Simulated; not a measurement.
# Si2Pt2Lu, PBE: a self-consistent calculation at fixed positions

Program: an electronic-structure code (development build), plane waves with its own PAW datasets. The cell is a known structure type with other elements put in, then strained and with its atoms displaced. It was generated, and needn't be a real material.

## Input

Lengths are in Å, energies in eV and positions fractional. Keys for the starting density, mixing and convergence are left out.

```yaml
crystal:
  lattice:
    - [0.005125, 4.076879, -0.009527]
    - [4.091429, 0.005125, 0.001858]
    - [2.046018, 2.052585, -4.948422]
  atoms:
    - { symbol: Si, position: [0.425341, 0.351591, 0.222866] }
    - { symbol: Si, position: [0.589846, 0.611034, 0.776217] }
    - { symbol: Pt, position: [0.789527, 0.214296, 0.481756] }
    - { symbol: Pt, position: [0.267519, 0.800114, 0.495464] }
    - { symbol: Lu, position: [0.004447, 0.965191, 0.047877] }
kpoints:
  mp_grid: { grid: [5, 5, 4], shift: [0.0, 0.5, 0.5] }
magnetization:
  spin_polarized: false
scf:
  occupations: { method: fermi_dirac }
  lower_state_search: "off"
hamiltonian:
  pseudopotentials: { kind: paw }
  xc: pbe
basis:
  ecutwfc: 420
```

## Result

- Free energy: -41053.5533 eV per cell, -8210.7107 eV per atom (its zero depends on the PAW datasets)
- Energy extrapolated to zero smearing: -41053.5187 eV per cell
- Valence electrons: 69
- k-points at the start of the run: 50
- Spin: not polarised

Electrons near each atom are the smooth valence density's integral over a sphere (radii in Å: Si 1.40, Pt 1.40, Lu 1.40). The spheres may overlap, only waves up to 11 Å⁻¹ are summed, and the values aren't ionic charges.

| Atom | Electrons |
|---|---|
| Si 1 | 4.31 |
| Si 2 | 3.91 |
| Pt 3 | 17.38 |
| Pt 4 | 17.44 |
| Lu 5 | 22.90 |

Long-wave Fourier components of the smooth valence density, as its integral over the cell times exp(-iG·r), in electrons:

| h k l | d, Å | Re | Im |
|---|---|---|---|
| 0 0 1 | 4.944 | -8.29 | -8.45 |
| 0 1 0 | 3.782 | 23.3 | 3.58 |
| 0 1 1 | 3.779 | 8.20 | -2.17 |
| 1 0 1 | 3.775 | 15.3 | -6.07 |
| 1 0 0 | 3.763 | 17.9 | -0.71 |
| 1 1 1 | 2.892 | -1.51 | 1.44 |
| 1 -1 0 | 2.884 | -1.52 | -1.77 |
| 1 0 2 | 2.569 | 12.9 | -9.18 |
| 0 1 -1 | 2.568 | 10.0 | 8.31 |
| 0 1 2 | 2.566 | 21.1 | -5.09 |
| 1 0 -1 | 2.557 | 13.2 | 4.70 |
| 1 1 2 | 2.499 | 31.0 | -7.46 |
| 1 -1 1 | 2.496 | 29.8 | -8.94 |
| 1 1 0 | 2.493 | 32.1 | -0.99 |

This state isn't known to be the ground state.
